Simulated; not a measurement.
# HfCe, PBE: a self-consistent calculation at fixed positions

Program: an electronic-structure code (development build), plane waves with its own PAW datasets. The system is an isolated atom, molecule or cluster in a periodic box.

## Input

Lengths are in Å, energies in eV and positions fractional. Keys for the starting density, mixing and convergence are left out.

```yaml
crystal:
  lattice:
    - [15.75691, 0.0, 0.0]
    - [0.0, 15.75691, 0.0]
    - [0.0, 0.0, 15.75691]
  atoms:
    - { symbol: Hf, position: [0.5, 0.5, 0.341339452], spin: 2.0 }
    - { symbol: Ce, position: [0.5, 0.5, 0.658660548], spin: 2.0 }
kpoints:
  mp_grid: { grid: [1, 1, 1], shift: [0.0, 0.0, 0.0] }
magnetization:
  spin_polarized: true
scf:
  occupations: { method: gaussian, width: 0.039 }
hamiltonian:
  pseudopotentials: { kind: paw }
  xc: pbe
basis:
  ecutwfc: 420
```

## Result

- Free energy: -22286.4226 eV per cell, -11143.2113 eV per atom (its zero depends on the PAW datasets)
- Energy extrapolated to zero smearing: -22286.4225 eV per cell
- Valence electrons: 38
- k-points at the start of the run: 1 (the crystal's symmetry wasn't imposed)
- Spin: collinear
- Total spin moment of the cell: about 0.0 μB

Electrons near each atom are the smooth valence density's integral over a sphere (radii in Å: Hf 1.40, Ce 1.40). The spheres may overlap, only waves up to 11 Å⁻¹ are summed, and the values aren't ionic charges. The spin moments are the program's own, from other spheres that don't overlap.

| Atom | Electrons | Spin moment, μB |
|---|---|---|
| Hf 1 | 23.68 | 1.94 |
| Ce 2 | 9.26 | -1.97 |

Long-wave Fourier components of the smooth valence density, as its integral over the cell times exp(-iG·r), in electrons:

| h k l | d, Å | Re | Im |
|---|---|---|---|
| 0 0 1 | 15.757 | -20.1 | -11.9 |
| 0 1 0 | 15.757 | -36.9 | 0.00 |
| 1 0 0 | 15.757 | -36.9 | 0.00 |
| 0 1 1 | 11.142 | 19.5 | 11.9 |
| 0 1 -1 | 11.142 | 19.5 | -11.9 |
| 1 0 1 | 11.142 | 19.5 | 11.9 |
| 1 0 -1 | 11.142 | 19.5 | -11.9 |
| 1 1 0 | 11.142 | 35.9 | 0.00 |
| 1 -1 0 | 11.142 | 35.9 | 0.00 |
| 1 1 1 | 9.097 | -19.0 | -11.9 |
| 1 1 -1 | 9.097 | -19.0 | 11.9 |
| 1 -1 1 | 9.097 | -19.0 | -11.9 |
| 1 -1 -1 | 9.097 | -19.0 | 11.9 |
| 0 0 2 | 7.878 | -13.9 | 12.9 |

A later search on this cell and these settings reached a lower state, so the state above isn't the ground state.
